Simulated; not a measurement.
# Ga2Cs2Se6Zn2, r2SCAN with spin-orbit coupling: a self-consistent calculation at fixed positions

Program: an electronic-structure code (development build), plane waves with its own PAW datasets. The cell is a known structure type with other elements put in, then strained and with its atoms displaced. It was generated, and needn't be a real material.

## Input

Lengths are in Å, energies in eV and positions fractional. Keys for the starting density, mixing and convergence are left out.

```yaml
crystal:
  lattice:
    - [4.030844, 0.024698, -0.071128]
    - [1.967977, -7.877879, -0.137853]
    - [0.187598, -0.140439, -10.926371]
  atoms:
    - { symbol: Ga, position: [0.017415, 0.976411, 0.999212] }
    - { symbol: Ga, position: [0.020099, 0.008138, 0.517082] }
    - { symbol: Cs, position: [0.68944, 0.530982, 0.722855] }
    - { symbol: Cs, position: [0.256652, 0.499816, 0.235628] }
    - { symbol: Se, position: [0.431466, 0.238119, 0.940709] }
    - { symbol: Se, position: [0.510655, 0.771458, 0.431758] }
    - { symbol: Se, position: [0.702398, 0.765758, 0.056432] }
    - { symbol: Se, position: [0.398858, 0.243275, 0.542454] }
    - { symbol: Se, position: [0.07043, 0.910656, 0.751257] }
    - { symbol: Se, position: [0.973422, 0.10727, 0.251137] }
    - { symbol: Zn, position: [0.39349, 0.113566, 0.75312] }
    - { symbol: Zn, position: [0.572119, 0.915763, 0.253665] }
kpoints:
  mp_grid: { grid: [5, 3, 2], shift: [0.0, 0.5, 0.0] }
magnetization:
  noncollinear: true
  spin_orbit: true
scf:
  occupations: { method: fermi_dirac, width: 0.0201 }
hamiltonian:
  pseudopotentials: { kind: paw_fr }
  xc: r2scan
basis:
  ecutwfc: 500
```

## Result

- Free energy: -58426.8791 eV per cell, -4868.9066 eV per atom (its zero depends on the PAW datasets)
- Energy extrapolated to zero smearing: -58426.8791 eV per cell
- Valence electrons: 164
- k-points at the start of the run: 16
- Spin: spinor wavefunctions, with every site's spin moment under 0.01 μB

Electrons near each atom are the smooth valence density's integral over a sphere (radii in Å: Ga 1.40, Cs 1.40, Se 1.40, Zn 1.40). The spheres may overlap, only waves up to 11 Å⁻¹ are summed, and the values aren't ionic charges.

| Atom | Electrons |
|---|---|
| Ga 1 | 11.61 |
| Ga 2 | 11.61 |
| Cs 3 | 6.70 |
| Cs 4 | 6.69 |
| Se 5 | 14.97 |
| Se 6 | 15.08 |
| Se 7 | 15.06 |
| Se 8 | 14.96 |
| Se 9 | 15.11 |
| Se 10 | 15.02 |
| Zn 11 | 11.37 |
| Zn 12 | 11.42 |

Long-wave Fourier components of the smooth valence density, as the integral over the cell of the density times exp(-iG·r), in electrons:

| h k l | d, Å | Re | Im |
|---|---|---|---|
| 0 0 1 | 10.919 | -0.68 | -0.83 |
| 0 1 0 | 7.888 | 57.3 | -0.68 |
| 0 1 1 | 6.475 | 15.1 | 3.34 |
| 0 1 -1 | 6.316 | -14.2 | 2.32 |
| 0 0 2 | 5.459 | 3.68 | -0.20 |
| 0 1 2 | 4.545 | -2.41 | 2.73 |
| 0 1 -2 | 4.435 | -4.75 | -2.07 |
| 0 2 0 | 3.944 | -6.97 | 1.04 |
| 1 0 0 | 3.916 | -11.9 | -7.62 |
| 1 1 0 | 3.892 | -3.20 | -0.27 |
| 0 2 1 | 3.741 | -1.66 | 4.16 |
| 1 0 1 | 3.718 | 24.8 | 10.8 |
| 1 1 1 | 3.713 | -19.5 | 16.9 |
| 0 2 -1 | 3.679 | 0.30 | 0.98 |

This state isn't known to be the ground state.
